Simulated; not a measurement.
# Sm2Rh4, a composed functional: a self-consistent calculation at fixed positions

Program: an electronic-structure code (development build), plane waves with its own PAW datasets. The cell is strained, with displaced atoms. It was generated, and needn't be a real material.

## Input

Lengths are in Å, energies in eV and positions fractional. Keys for the starting density, mixing and convergence are left out.

```yaml
crystal:
  lattice:
    - [-0.006245, 3.956297, 3.766996]
    - [3.691894, 0.0706, 3.690151]
    - [3.753201, 3.94076, 0.009293]
  atoms:
    - { symbol: Sm, position: [0.972367, 0.02455, 0.019419] }
    - { symbol: Sm, position: [0.233705, 0.17519, 0.29196] }
    - { symbol: Rh, position: [0.567891, 0.629132, 0.623305] }
    - { symbol: Rh, position: [0.058013, 0.631279, 0.654425] }
    - { symbol: Rh, position: [0.62881, 0.627108, 0.103003] }
    - { symbol: Rh, position: [0.6304, 0.195264, 0.608147] }
kpoints:
  mp_grid: { grid: [4, 4, 4], shift: [0.0, 0.5, 0.0] }
magnetization:
  spin_polarized: false
scf:
  occupations: { method: fermi_dirac }
  lower_state_search: standard
hamiltonian:
  pseudopotentials: { kind: paw }
  xc: { exchange: r2scan, correlation: pbe }
basis:
  ecutwfc: 500
```

## Result

- Free energy: -42164.9823 eV per cell, -7027.4970 eV per atom (its zero depends on the PAW datasets)
- Energy extrapolated to zero smearing: -42164.7709 eV per cell
- Valence electrons: 100
- k-points at the start of the run: 32
- Spin: not polarised

Electrons near each atom are the smooth valence density's integral over a sphere (radii in Å: Sm 1.40, Rh 1.40). The spheres may overlap, only waves up to 11 Å⁻¹ are summed, and the values aren't ionic charges.

| Atom | Electrons |
|---|---|
| Sm 1 | 13.84 |
| Sm 2 | 13.91 |
| Rh 3 | 16.67 |
| Rh 4 | 16.50 |
| Rh 5 | 16.52 |
| Rh 6 | 16.72 |

Long-wave Fourier components of the smooth valence density, as its integral over the cell times exp(-iG·r), in electrons:

| h k l | d, Å | Re | Im |
|---|---|---|---|
| 1 0 0 | 4.409 | -5.72 | 11.0 |
| 1 1 1 | 4.395 | -14.7 | -5.22 |
| 0 0 1 | 4.385 | -8.67 | 8.42 |
| 0 1 0 | 4.290 | -6.72 | 4.72 |
| 1 0 1 | 3.912 | 1.22 | 2.79 |
| 0 1 1 | 3.725 | -0.63 | -5.47 |
| 1 1 0 | 3.723 | 6.36 | -7.06 |
| 2 1 1 | 2.728 | 18.3 | -11.5 |
| 1 1 2 | 2.718 | 15.9 | -9.59 |
| 1 -1 0 | 2.678 | 15.4 | -4.89 |
| 0 1 -1 | 2.667 | 14.6 | 12.4 |
| 1 0 -1 | 2.658 | 15.4 | 2.93 |
| 1 2 1 | 2.609 | 15.6 | 9.53 |
| 2 1 2 | 2.358 | 26.9 | -7.41 |

This state isn't known to be the ground state.
